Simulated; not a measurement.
# NaScTe2, a composed functional: a self-consistent calculation at fixed positions

Program: an electronic-structure code (development build), plane waves with its own PAW datasets. The cell is strained, with displaced atoms. It was generated, and needn't be a real material.

## Input

Lengths are in Å, energies in eV and positions fractional. Keys for the starting density, mixing and convergence are left out.

```yaml
crystal:
  lattice:
    - [4.353424, 0.002769, 0.003281]
    - [-2.174314, 3.779095, 0.001495]
    - [-2.170076, 1.265217, 7.702548]
  atoms:
    - { symbol: Na, position: [0.067262, 0.120738, 0.991881] }
    - { symbol: Sc, position: [0.460775, 0.465867, 0.489498] }
    - { symbol: Te, position: [0.32607, 0.789815, 0.727899] }
    - { symbol: Te, position: [0.795168, 0.22366, 0.259011] }
kpoints:
  mp_grid: { grid: [3, 3, 2], shift: [0, 0, 0] }
magnetization:
  spin_polarized: false
scf:
  occupations: { method: fermi_dirac, width: 0.0831 }
hamiltonian:
  pseudopotentials: { kind: paw }
  xc: { exchange: pbe, correlation: pbe, exx: { coeff: 0.236 } }
basis:
  ecutwfc: 420
```

## Result

The hybrid ran on the mesh above. Its free energy and density were then corrected to a 5×5×3 mesh, by adding the change that a PBE run showed between the two meshes.

- Free energy: -17594.4121 eV per cell, -4398.6030 eV per atom (its zero depends on the PAW datasets)
- Valence electrons: 52
- k-points at the start of the run: 10
- Spin: not polarised

Electrons near each atom are the smooth valence density's integral over a sphere (radii in Å: Na 1.40, Sc 1.40, Te 1.40). The spheres may overlap, only waves up to 11 Å⁻¹ are summed, and the values aren't ionic charges.

| Atom | Electrons |
|---|---|
| Na 1 | 8.23 |
| Sc 2 | 9.19 |
| Te 3 | 14.18 |
| Te 4 | 14.19 |

Long-wave Fourier components of the smooth valence density, as its integral over the cell times exp(-iG·r), in electrons:

| h k l | d, Å | Re | Im |
|---|---|---|---|
| 0 0 1 | 7.703 | -4.23 | -0.32 |
| 0 0 2 | 3.852 | -7.80 | -0.13 |
| 0 1 0 | 3.730 | 2.74 | -6.68 |
| 1 0 0 | 3.727 | -2.46 | -3.91 |
| 1 -1 -1 | 3.721 | -0.62 | 2.38 |
| 0 1 1 | 3.595 | -9.50 | -2.63 |
| 1 0 -1 | 3.586 | -6.20 | 6.82 |
| 1 -1 0 | 3.585 | -6.64 | 9.79 |
| 1 0 1 | 3.163 | 31.0 | -7.02 |
| 0 1 -1 | 3.161 | 29.7 | -5.52 |
| 1 -1 -2 | 3.157 | 30.8 | -7.05 |
| 0 1 2 | 2.929 | -0.67 | -6.13 |
| 1 -1 1 | 2.922 | 3.75 | 0.74 |
| 1 0 -2 | 2.921 | 4.42 | -6.44 |

This state isn't known to be the ground state.
